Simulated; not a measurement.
# Sc2B4, PBE: a self-consistent calculation at fixed positions

Program: an electronic-structure code (development build), plane waves with its own PAW datasets. The cell is strained, with displaced atoms. It was generated, and needn't be a real material.

## Input

Lengths are in Å, energies in eV and positions fractional. Keys for the starting density, mixing and convergence are left out.

```yaml
crystal:
  lattice:
    - [4.685551, 2.705719, -0.017989]
    - [-1.571024, 2.721607, -0.02065]
    - [0.001487, -0.025787, 3.538403]
  atoms:
    - { symbol: Sc, position: [0.959701, 0.016238, 0.043723] }
    - { symbol: Sc, position: [0.517358, 0.542778, 0.978642] }
    - { symbol: B, position: [0.200047, 0.500793, 0.566512] }
    - { symbol: B, position: [0.632306, 0.955412, 0.519508] }
    - { symbol: B, position: [0.363101, 0.053825, 0.526407] }
    - { symbol: B, position: [0.809093, 0.514977, 0.423358] }
kpoints:
  mp_grid: { grid: [4, 6, 5], shift: [0.5, 0.0, 0.0] }
magnetization:
  spin_polarized: false
scf:
  occupations: { method: fermi_dirac, width: 0.0257 }
  lower_state_search: "off"
hamiltonian:
  pseudopotentials: { kind: paw }
  xc: pbe
basis:
  ecutwfc: 420
```

## Result

- Free energy: -4897.2751 eV per cell, -816.2125 eV per atom (its zero depends on the PAW datasets)
- Energy extrapolated to zero smearing: -4897.2730 eV per cell
- Valence electrons: 34
- k-points at the start of the run: 60
- Spin: not polarised

Electrons near each atom are the smooth valence density's integral over a sphere (radii in Å: Sc 1.40, B 1.15). The spheres may overlap, only waves up to 11 Å⁻¹ are summed, and the values aren't ionic charges.

| Atom | Electrons |
|---|---|
| Sc 1 | 9.94 |
| Sc 2 | 10.26 |
| B 3 | 2.99 |
| B 4 | 3.59 |
| B 5 | 3.51 |
| B 6 | 3.16 |

Long-wave Fourier components of the smooth valence density, as its integral over the cell times exp(-iG·r), in electrons:

| h k l | d, Å | Re | Im |
|---|---|---|---|
| 1 0 0 | 5.411 | -1.85 | 3.19 |
| 0 0 1 | 3.538 | 7.52 | -0.61 |
| 0 1 0 | 3.142 | 0.04 | 1.17 |
| 1 0 -1 | 2.970 | -0.88 | 5.20 |
| 1 0 1 | 2.952 | 2.35 | -0.62 |
| 1 1 0 | 2.717 | 8.02 | -1.20 |
| 1 -1 0 | 2.717 | 9.50 | 2.88 |
| 2 0 0 | 2.705 | 8.58 | 1.68 |
| 0 1 -1 | 2.365 | 0.00 | 2.47 |
| 0 1 1 | 2.334 | -0.54 | -0.82 |
| 1 1 -1 | 2.171 | 10.5 | -0.33 |
| 1 -1 1 | 2.163 | 9.15 | 1.61 |
| 2 0 -1 | 2.156 | 8.12 | 1.54 |
| 1 -1 -1 | 2.147 | 9.55 | 2.80 |

This state isn't known to be the ground state.
